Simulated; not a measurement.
# Hf4S4Si4, r2SCAN: a self-consistent calculation at fixed positions

Program: an electronic-structure code (development build), plane waves with its own PAW datasets. The cell is a slab in vacuum. It was generated, and needn't be a real material.

## Input

Lengths are in Å, energies in eV and positions fractional. Keys for the starting density, mixing and convergence are left out.

```yaml
crystal:
  lattice:
    - [3.953016, 0.0, 0.0]
    - [-0.028137, -3.913219, 0.0]
    - [0.0, 0.0, 32.07269853]
  atoms:
    - { symbol: Hf, position: [0.491466, 0.963448, 0.26502291] }
    - { symbol: Hf, position: [0.442681, 0.975143, 0.53267598] }
    - { symbol: Hf, position: [0.981565, 0.498354, 0.38557455] }
    - { symbol: Hf, position: [0.897138, 0.473506, 0.65535297] }
    - { symbol: S, position: [0.486263, 0.993971, 0.36073424] }
    - { symbol: S, position: [0.414385, 0.951885, 0.63009498] }
    - { symbol: S, position: [0.001022, 0.505968, 0.29709899] }
    - { symbol: S, position: [0.920945, 0.482188, 0.56466094] }
    - { symbol: Si, position: [0.968186, 0.964764, 0.45869361] }
    - { symbol: Si, position: [0.895755, 0.950175, 0.73497709] }
    - { symbol: Si, position: [0.49214, 0.477368, 0.46200523] }
    - { symbol: Si, position: [0.430294, 0.44015, 0.72910259] }
kpoints:
  mp_grid: { grid: [5, 5, 1], shift: [0.0, 0.5, 0.0] }
magnetization:
  spin_polarized: false
scf:
  occupations: { method: fermi_dirac }
  lower_state_search: "off"
hamiltonian:
  pseudopotentials: { kind: paw }
  xc: r2scan
efield:
  axis: 3
  dipole_correction: true
basis:
  ecutwfc: 500
```

## Result

- Free energy: -69115.2710 eV per cell, -5759.6059 eV per atom (its zero depends on the PAW datasets)
- Energy extrapolated to zero smearing: -69115.1355 eV per cell
- Valence electrons: 144
- k-points at the start of the run: 13
- Spin: not polarised

Electrons near each atom are the smooth valence density's integral over a sphere (radii in Å: Hf 1.40, S 1.32, Si 1.40). The spheres may overlap, only waves up to 11 Å⁻¹ are summed, and the values aren't ionic charges.

| Atom | Electrons |
|---|---|
| Hf 1 | 23.47 |
| Hf 2 | 23.52 |
| Hf 3 | 23.56 |
| Hf 4 | 23.54 |
| S 5 | 5.27 |
| S 6 | 5.27 |
| S 7 | 5.25 |
| S 8 | 5.25 |
| Si 9 | 3.10 |
| Si 10 | 2.88 |
| Si 11 | 3.10 |
| Si 12 | 2.93 |

Long-wave Fourier components of the smooth valence density, as the integral over the cell of the density times exp(-iG·r), in electrons:

| h k l | d, Å | Re | Im |
|---|---|---|---|
| 0 0 1 | 32.073 | -85.4 | -13.8 |
| 0 0 2 | 16.036 | -10.7 | -2.88 |
| 0 0 3 | 10.691 | 33.5 | 20.7 |
| 0 0 4 | 8.018 | -0.88 | -6.48 |
| 0 0 5 | 6.415 | -8.95 | -9.57 |
| 0 0 6 | 5.345 | -2.61 | -16.2 |
| 0 0 7 | 4.582 | -10.5 | 58.9 |
| 0 0 8 | 4.009 | 32.0 | -58.5 |
| 1 0 0 | 3.953 | -2.97 | 6.42 |
| 1 0 1 | 3.923 | -11.0 | 12.2 |
| 1 0 -1 | 3.923 | 4.91 | -15.9 |
| 0 1 0 | 3.913 | -0.79 | 5.18 |
| 0 1 1 | 3.884 | 10.8 | -18.5 |
| 0 1 -1 | 3.884 | -1.56 | 14.3 |

This state isn't known to be the ground state.
